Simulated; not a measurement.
# Al8P7, r2SCAN: a self-consistent calculation at fixed positions

Program: an electronic-structure code (development build), plane waves with its own PAW datasets. The cell is a crystal's, with a point defect. It was generated, and needn't be a real material.

## Input

Lengths are in Å, energies in eV and positions fractional. Keys for the starting density, mixing and convergence are left out.

```yaml
crystal:
  lattice:
    - [0.0, 5.48161328, 5.48161328]
    - [5.48161328, 0.0, 5.48161328]
    - [5.48161328, 5.48161328, 0.0]
  atoms:
    - { symbol: Al, position: [0.0, 0.0, 0.0] }
    - { symbol: Al, position: [0.0, 0.0, 0.5] }
    - { symbol: Al, position: [0.0, 0.5, 0.0] }
    - { symbol: Al, position: [0.002016002, 0.499327999, 0.499327999], spin: 0.25 }
    - { symbol: Al, position: [0.5, 0.0, 0.0] }
    - { symbol: Al, position: [0.499327999, 0.002016002, 0.499327999], spin: 0.25 }
    - { symbol: Al, position: [0.499327999, 0.499327999, 0.002016002], spin: 0.25 }
    - { symbol: Al, position: [0.499327999, 0.499327999, 0.499327999], spin: 0.25 }
    - { symbol: P, position: [0.125, 0.125, 0.125] }
    - { symbol: P, position: [0.125, 0.125, 0.625] }
    - { symbol: P, position: [0.125, 0.625, 0.125] }
    - { symbol: P, position: [0.125, 0.625, 0.625] }
    - { symbol: P, position: [0.625, 0.125, 0.125] }
    - { symbol: P, position: [0.625, 0.125, 0.625] }
    - { symbol: P, position: [0.625, 0.625, 0.125] }
kpoints:
  mp_grid: { grid: [3, 3, 3], shift: [0.0, 0.0, 0.0] }
magnetization:
  spin_polarized: true
scf:
  occupations: { method: fermi_dirac, width: 0.0197 }
hamiltonian:
  pseudopotentials: { kind: paw }
  xc: r2scan
basis:
  ecutwfc: 500
```

## Result

- Free energy: -9644.8524 eV per cell, -642.9902 eV per atom (its zero depends on the PAW datasets)
- Energy extrapolated to zero smearing: -9644.8492 eV per cell
- Valence electrons: 59
- k-points at the start of the run: 4
- Spin: collinear, with every site's spin moment under 0.01 μB

Electrons near each atom are the smooth valence density's integral over a sphere (radii in Å: Al 1.40, P 1.39). The spheres may overlap, only waves up to 11 Å⁻¹ are summed, and the values aren't ionic charges.

| Atom | Electrons |
|---|---|
| Al 1 | 2.28 |
| Al 2 | 2.28 |
| Al 3 | 2.28 |
| Al 4 | 2.09 |
| Al 5 | 2.28 |
| Al 6 | 2.09 |
| Al 7 | 2.09 |
| Al 8 | 2.09 |
| P 9 | 4.79 |
| P 10 | 4.77 |
| P 11 | 4.77 |
| P 12 | 4.77 |
| P 13 | 4.77 |
| P 14 | 4.77 |
| P 15 | 4.77 |

Long-wave Fourier components of the smooth valence density, as its integral over the cell times exp(-iG·r), in electrons:

| h k l | d, Å | Re | Im |
|---|---|---|---|
| 0 0 1 | 6.330 | 2.82 | -2.89 |
| 0 1 0 | 6.330 | 2.82 | -2.89 |
| 1 0 0 | 6.330 | 2.82 | -2.89 |
| 1 1 1 | 6.330 | -2.82 | -2.89 |
| 0 1 1 | 5.482 | 0.00 | 3.77 |
| 1 0 1 | 5.482 | 0.00 | 3.77 |
| 1 1 0 | 5.482 | 0.00 | 3.77 |
| 1 2 1 | 3.876 | 2.74 | 0.00 |
| 2 1 1 | 3.876 | 2.74 | 0.00 |
| 0 1 -1 | 3.876 | -2.74 | 0.00 |
| 1 0 -1 | 3.876 | -2.74 | 0.00 |
| 1 1 2 | 3.876 | 2.74 | 0.00 |
| 1 -1 0 | 3.876 | -2.74 | 0.00 |
| 0 1 2 | 3.305 | -1.50 | -1.59 |

This state isn't known to be the ground state.
